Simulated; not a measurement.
# Mg2In2, PBE: a self-consistent calculation at fixed positions

Program: an electronic-structure code (development build), plane waves with its own PAW datasets. The cell matches entry 1538230 of the Crystallography Open Database, at 0.977 times its volume per atom.

## Input

Lengths are in Å, energies in eV and positions fractional. Keys for the starting density, mixing and convergence are left out.

```yaml
crystal:
  lattice:
    - [4.544789, 0.0, 0.0]
    - [0.0, 4.544789, 0.0]
    - [0.0, 0.0, 4.358234]
  atoms:
    - { symbol: Mg, position: [0.0, 0.5, 0.5] }
    - { symbol: Mg, position: [0.5, 0.0, 0.5] }
    - { symbol: In, position: [0.0, 0.0, 0.0] }
    - { symbol: In, position: [0.5, 0.5, 0.0] }
kpoints:
  mp_grid: { grid: [4, 4, 4], shift: [0.5, 0.5, 0.5] }
magnetization:
  spin_polarized: false
scf:
  occupations: { method: fermi_dirac }
  lower_state_search: "off"
hamiltonian:
  pseudopotentials: { kind: paw }
  xc: pbe
basis:
  ecutwfc: 420
```

## Result

- Free energy: -15043.7129 eV per cell, -3760.9282 eV per atom (its zero depends on the PAW datasets)
- Energy extrapolated to zero smearing: -15043.6812 eV per cell
- Valence electrons: 46
- k-points at the start of the run: 6
- Spin: not polarised

Electrons near each atom are the smooth valence density's integral over a sphere (radii in Å: Mg 1.40, In 1.40). The spheres may overlap, only waves up to 11 Å⁻¹ are summed, and the values aren't ionic charges.

| Atom | Electrons |
|---|---|
| Mg 1 | 8.90 |
| Mg 2 | 8.90 |
| In 3 | 11.49 |
| In 4 | 11.49 |

Long-wave Fourier components of the smooth valence density, as its integral over the cell times exp(-iG·r), in electrons:

| h k l | d, Å | Re | Im |
|---|---|---|---|
| 0 0 1 | 4.358 | 3.20 | 0.00 |
| 1 1 0 | 3.214 | 1.48 | 0.00 |
| 1 -1 0 | 3.214 | 1.48 | 0.00 |
| 1 1 1 | 2.587 | 26.2 | 0.00 |
| 1 1 -1 | 2.587 | 26.2 | 0.00 |
| 1 -1 1 | 2.587 | 26.2 | 0.00 |
| 1 -1 -1 | 2.587 | 26.2 | 0.00 |
| 0 2 0 | 2.272 | 23.5 | 0.00 |
| 2 0 0 | 2.272 | 23.5 | 0.00 |
| 0 0 2 | 2.179 | 22.6 | 0.00 |
| 0 2 1 | 2.015 | -2.03 | 0.00 |
| 0 2 -1 | 2.015 | -2.03 | 0.00 |
| 2 0 1 | 2.015 | -2.03 | 0.00 |
| 2 0 -1 | 2.015 | -2.03 | 0.00 |

This state isn't known to be the ground state.
